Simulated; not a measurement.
# RuNaO2, r2SCAN: a self-consistent calculation at fixed positions

Program: an electronic-structure code (development build), plane waves with its own PAW datasets. The cell is strained, with displaced atoms. It was generated, and needn't be a real material.

## Input

Lengths are in Å, energies in eV and positions fractional. Keys for the starting density, mixing and convergence are left out.

```yaml
crystal:
  lattice:
    - [1.50978, 2.614867, -0.000441]
    - [-1.509776, 2.614865, -0.000349]
    - [-0.00017, -1.744071, 5.499118]
  atoms:
    - { symbol: Ru, position: [0.49322, 0.518751, 0.500123] }
    - { symbol: Na, position: [0.000836, 0.996527, 0.00043] }
    - { symbol: O, position: [0.236507, 0.234399, 0.705165] }
    - { symbol: O, position: [0.75591, 0.76901, 0.284868] }
kpoints:
  mp_grid: { grid: [7, 7, 4], shift: [0.0, 0.0, 0.0] }
magnetization:
  spin_polarized: false
scf:
  occupations: { method: methfessel_paxton, width: 0.1371 }
  lower_state_search: "off"
hamiltonian:
  pseudopotentials: { kind: paw }
  xc: r2scan
basis:
  ecutwfc: 500
```

## Result

- Free energy: -8516.2433 eV per cell, -2129.0608 eV per atom (its zero depends on the PAW datasets)
- Energy extrapolated to zero smearing: -8516.2420 eV per cell
- Valence electrons: 37
- k-points at the start of the run: 99
- Spin: not polarised

Electrons near each atom are the smooth valence density's integral over a sphere (radii in Å: Ru 1.40, Na 1.40, O 0.95). The spheres may overlap, only waves up to 11 Å⁻¹ are summed, and the values aren't ionic charges.

| Atom | Electrons |
|---|---|
| Ru 1 | 15.37 |
| Na 2 | 8.51 |
| O 3 | 5.74 |
| O 4 | 5.72 |

Long-wave Fourier components of the smooth valence density, as the integral over the cell of the density times exp(-iG·r), in electrons:

| h k l | d, Å | Re | Im |
|---|---|---|---|
| 0 0 1 | 5.499 | -8.21 | -0.11 |
| 0 0 2 | 2.749 | 7.76 | -0.52 |
| 1 1 -1 | 2.583 | -1.36 | 0.72 |
| 0 1 0 | 2.583 | -1.10 | 1.10 |
| 1 0 0 | 2.583 | -1.54 | -0.37 |
| 1 0 -1 | 2.493 | 6.42 | 0.39 |
| 0 1 -1 | 2.493 | 6.32 | -0.46 |
| 1 1 0 | 2.492 | 6.38 | -0.60 |
| 1 1 -2 | 2.209 | 18.9 | -0.69 |
| 0 1 1 | 2.208 | 18.9 | -0.56 |
| 1 0 1 | 2.208 | 19.0 | 0.59 |
| 1 0 -2 | 2.050 | 1.94 | -0.37 |
| 0 1 -2 | 2.049 | 1.69 | 0.69 |
| 1 1 1 | 2.049 | 1.84 | 0.65 |

This state isn't known to be the ground state.
